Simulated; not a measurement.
# P2Cu3K3, PBE: a self-consistent calculation at fixed positions

Program: an electronic-structure code (development build), plane waves with its own PAW datasets. The cell is strained, with displaced atoms. It was generated, and needn't be a real material.

## Input

Lengths are in Å, energies in eV and positions fractional. Keys for the starting density, mixing and convergence are left out.

```yaml
crystal:
  lattice:
    - [2.781829, 4.902166, 0.089967]
    - [-2.848002, 4.940371, 0.041988]
    - [0.077782, -3.192363, 6.480672]
  atoms:
    - { symbol: P, position: [0.733698, 0.730756, 0.231813] }
    - { symbol: P, position: [0.239957, 0.263018, 0.779888] }
    - { symbol: Cu, position: [0.507174, 0.499705, 0.007123] }
    - { symbol: Cu, position: [0.013346, 0.505114, 0.016217] }
    - { symbol: Cu, position: [0.485652, 0.981637, 0.00391] }
    - { symbol: K, position: [0.513906, 0.474012, 0.490305] }
    - { symbol: K, position: [0.129275, 0.072824, 0.302677] }
    - { symbol: K, position: [0.885047, 0.931805, 0.707601] }
kpoints:
  mp_grid: { grid: [4, 4, 3], shift: [0.5, 0.5, 0.0] }
magnetization:
  spin_polarized: false
scf:
  occupations: { method: fermi_dirac }
  lower_state_search: "off"
hamiltonian:
  pseudopotentials: { kind: paw }
  xc: pbe
basis:
  ecutwfc: 420
```

## Result

- Free energy: -26002.5850 eV per cell, -3250.3231 eV per atom (its zero depends on the PAW datasets)
- Energy extrapolated to zero smearing: -26002.5848 eV per cell
- Valence electrons: 94
- k-points at the start of the run: 24
- Spin: not polarised

Electrons near each atom are the smooth valence density's integral over a sphere (radii in Å: P 1.39, Cu 1.40, K 1.40). The spheres may overlap, only waves up to 11 Å⁻¹ are summed, and the values aren't ionic charges.

| Atom | Electrons |
|---|---|
| P 1 | 4.93 |
| P 2 | 4.79 |
| Cu 3 | 18.69 |
| Cu 4 | 18.81 |
| Cu 5 | 18.66 |
| K 6 | 7.84 |
| K 7 | 7.89 |
| K 8 | 7.87 |

Long-wave Fourier components of the smooth valence density, as its integral over the cell times exp(-iG·r), in electrons:

| h k l | d, Å | Re | Im |
|---|---|---|---|
| 0 0 1 | 6.522 | 42.6 | -3.41 |
| 0 1 0 | 4.765 | -12.1 | 1.16 |
| 1 0 0 | 4.745 | -14.0 | -2.03 |
| 1 1 -1 | 4.741 | -12.6 | -4.02 |
| 1 1 0 | 4.444 | -11.6 | -2.66 |
| 0 1 -1 | 4.395 | -14.9 | 0.72 |
| 1 0 -1 | 4.302 | -10.5 | -3.41 |
| 1 0 1 | 3.497 | -15.1 | -1.65 |
| 0 1 1 | 3.465 | -12.8 | 5.68 |
| 1 1 -2 | 3.423 | -13.9 | -4.01 |
| 0 0 2 | 3.261 | 37.0 | -3.61 |
| 1 1 1 | 3.104 | -30.6 | -0.59 |
| 0 1 -2 | 3.064 | -30.5 | -2.23 |
| 1 0 -2 | 3.006 | -30.3 | -0.25 |

This state isn't known to be the ground state.
